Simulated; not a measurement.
# B3Pt9Li3, r2SCAN: a self-consistent calculation at fixed positions

Program: an electronic-structure code (development build), plane waves with its own PAW datasets. The cell is a slab in vacuum. It was generated, and needn't be a real material.

## Input

Lengths are in Å, energies in eV and positions fractional. Keys for the starting density, mixing and convergence are left out.

```yaml
crystal:
  lattice:
    - [2.814093, 0.0, 0.0]
    - [0.129649, 9.268281, 0.0]
    - [0.0, 0.0, 17.071425]
  atoms:
    - { symbol: B, position: [0.535631, 0.013807, 0.052129] }
    - { symbol: B, position: [0.961235, 0.514571, 0.198934] }
    - { symbol: B, position: [0.04935, 0.046881, 0.353211] }
    - { symbol: Pt, position: [0.541609, 0.74093, 0.200417] }
    - { symbol: Pt, position: [0.411019, 0.456783, 0.110686] }
    - { symbol: Pt, position: [0.543269, 0.489969, 0.288262] }
    - { symbol: Pt, position: [0.517738, 0.203342, 0.357385] }
    - { symbol: Pt, position: [0.563363, 0.955227, 0.43106] }
    - { symbol: Pt, position: [0.573371, 0.948925, 0.268597] }
    - { symbol: Li, position: [0.035153, 0.728532, 0.3525] }
    - { symbol: Li, position: [0.062997, 0.699827, 0.017714] }
    - { symbol: Li, position: [0.97682, 0.205314, 0.206412] }
    - { symbol: Pt, position: [0.97014, 0.940549, 0.116214] }
    - { symbol: Pt, position: [0.028061, 0.270814, 0.026625] }
    - { symbol: Pt, position: [0.916852, 0.464776, 0.422485] }
kpoints:
  mp_grid: { grid: [6, 2, 1], shift: [0.5, 0.0, 0.0] }
magnetization:
  spin_polarized: false
scf:
  occupations: { method: fermi_dirac }
  lower_state_search: "off"
hamiltonian:
  pseudopotentials: { kind: paw }
  xc: r2scan
basis:
  ecutwfc: 500
```

## Result

- Free energy: -113913.1856 eV per cell, -7594.2124 eV per atom (its zero depends on the PAW datasets)
- Energy extrapolated to zero smearing: -113913.0681 eV per cell
- Valence electrons: 180
- k-points at the start of the run: 6
- Spin: not polarised

Electrons near each atom are the smooth valence density's integral over a sphere (radii in Å: B 1.15, Pt 1.40, Li 1.40). The spheres may overlap, only waves up to 11 Å⁻¹ are summed, and the values aren't ionic charges.

| Atom | Electrons |
|---|---|
| B 1 | 3.23 |
| B 2 | 3.25 |
| B 3 | 3.55 |
| Pt 4 | 17.32 |
| Pt 5 | 17.20 |
| Pt 6 | 17.31 |
| Pt 7 | 17.30 |
| Pt 8 | 17.15 |
| Pt 9 | 17.45 |
| Li 10 | 2.73 |
| Li 11 | 2.35 |
| Li 12 | 2.53 |
| Pt 13 | 17.53 |
| Pt 14 | 16.83 |
| Pt 15 | 16.86 |

Long-wave Fourier components of the smooth valence density, as the integral over the cell of the density times exp(-iG·r), in electrons:

| h k l | d, Å | Re | Im |
|---|---|---|---|
| 0 0 1 | 17.071 | 4.40 | -119 |
| 0 1 0 | 9.268 | 2.23 | -7.52 |
| 0 0 2 | 8.536 | -8.71 | 6.07 |
| 0 1 1 | 8.145 | 1.32 | -3.02 |
| 0 1 -1 | 8.145 | -10.4 | 0.80 |
| 0 1 2 | 6.279 | 16.3 | -21.5 |
| 0 1 -2 | 6.279 | -17.8 | -27.1 |
| 0 0 3 | 5.691 | 12.5 | -36.9 |
| 0 1 3 | 4.849 | -22.8 | -33.7 |
| 0 1 -3 | 4.849 | 19.4 | -32.6 |
| 0 2 0 | 4.634 | 33.7 | 30.5 |
| 0 2 1 | 4.472 | -2.55 | -19.5 |
| 0 2 -1 | 4.472 | -36.5 | 32.2 |
| 0 0 4 | 4.268 | -10.4 | -1.88 |

This state isn't known to be the ground state.
